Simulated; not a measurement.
# CmO2, LC-ωPBE: a self-consistent calculation at fixed positions

Program: an electronic-structure code (development build), plane waves with its own PAW datasets. The cell matches entry 9009009 of the Crystallography Open Database, at 1.016 times its volume per atom.

## Input

Lengths are in Å, energies in eV and positions fractional. Keys for the starting density, mixing and convergence are left out.

```yaml
crystal:
  lattice:
    - [0.0, 2.700083, 2.700083]
    - [2.700083, 0.0, 2.700083]
    - [2.700083, 2.700083, 0.0]
  atoms:
    - { symbol: Cm, position: [0.0, 0.0, 0.0], spin: 7.0 }
    - { symbol: O, position: [0.25, 0.25, 0.25], spin: 0.0 }
    - { symbol: O, position: [0.75, 0.75, 0.75], spin: 0.0 }
kpoints:
  mp_grid: { grid: [6, 6, 6], shift: [0, 0, 0] }
magnetization:
  spin_polarized: true
scf:
  occupations: { method: fermi_dirac }
hamiltonian:
  pseudopotentials: { kind: paw }
  xc: lc_wpbe
basis:
  ecutwfc: 420
```

## Result

- Free energy: -17318.9796 eV per cell, -5772.9932 eV per atom (its zero depends on the PAW datasets)
- Energy extrapolated to zero smearing: -17318.9796 eV per cell
- Valence electrons: 30
- k-points at the start of the run: 16
- Spin: collinear
- Total spin moment of the cell: about 6.0 μB

Electrons near each atom are the smooth valence density's integral over a sphere (radii in Å: Cm 1.40, O 0.95). The spheres may overlap, only waves up to 11 Å⁻¹ are summed, and the values aren't ionic charges. The spin moments are the program's own, from other spheres that don't overlap.

| Atom | Electrons | Spin moment, μB |
|---|---|---|
| Cm 1 | 15.23 | 5.72 |
| O 2 | 5.75 | -0.05 |
| O 3 | 5.75 | -0.05 |

Long-wave Fourier components of the smooth valence density, as its integral over the cell times exp(-iG·r), in electrons:

| h k l | d, Å | Re | Im |
|---|---|---|---|
| 0 0 1 | 3.118 | 9.79 | 0.00 |
| 0 1 0 | 3.118 | 9.79 | 0.00 |
| 1 0 0 | 3.118 | 9.79 | 0.00 |
| 1 1 1 | 3.118 | 9.79 | 0.00 |
| 0 1 1 | 2.700 | -0.13 | 0.00 |
| 1 0 1 | 2.700 | -0.13 | 0.00 |
| 1 1 0 | 2.700 | -0.13 | 0.00 |
| 0 1 -1 | 1.909 | 10.6 | 0.00 |
| 1 0 -1 | 1.909 | 10.6 | 0.00 |
| 1 1 2 | 1.909 | 10.6 | 0.00 |
| 1 2 1 | 1.909 | 10.6 | 0.00 |
| 1 -1 0 | 1.909 | 10.6 | 0.00 |
| 2 1 1 | 1.909 | 10.6 | 0.00 |
| 0 1 2 | 1.628 | 3.37 | 0.00 |

This state isn't known to be the ground state. An open f shell has many self-consistent states, and a run often ends in a higher one.
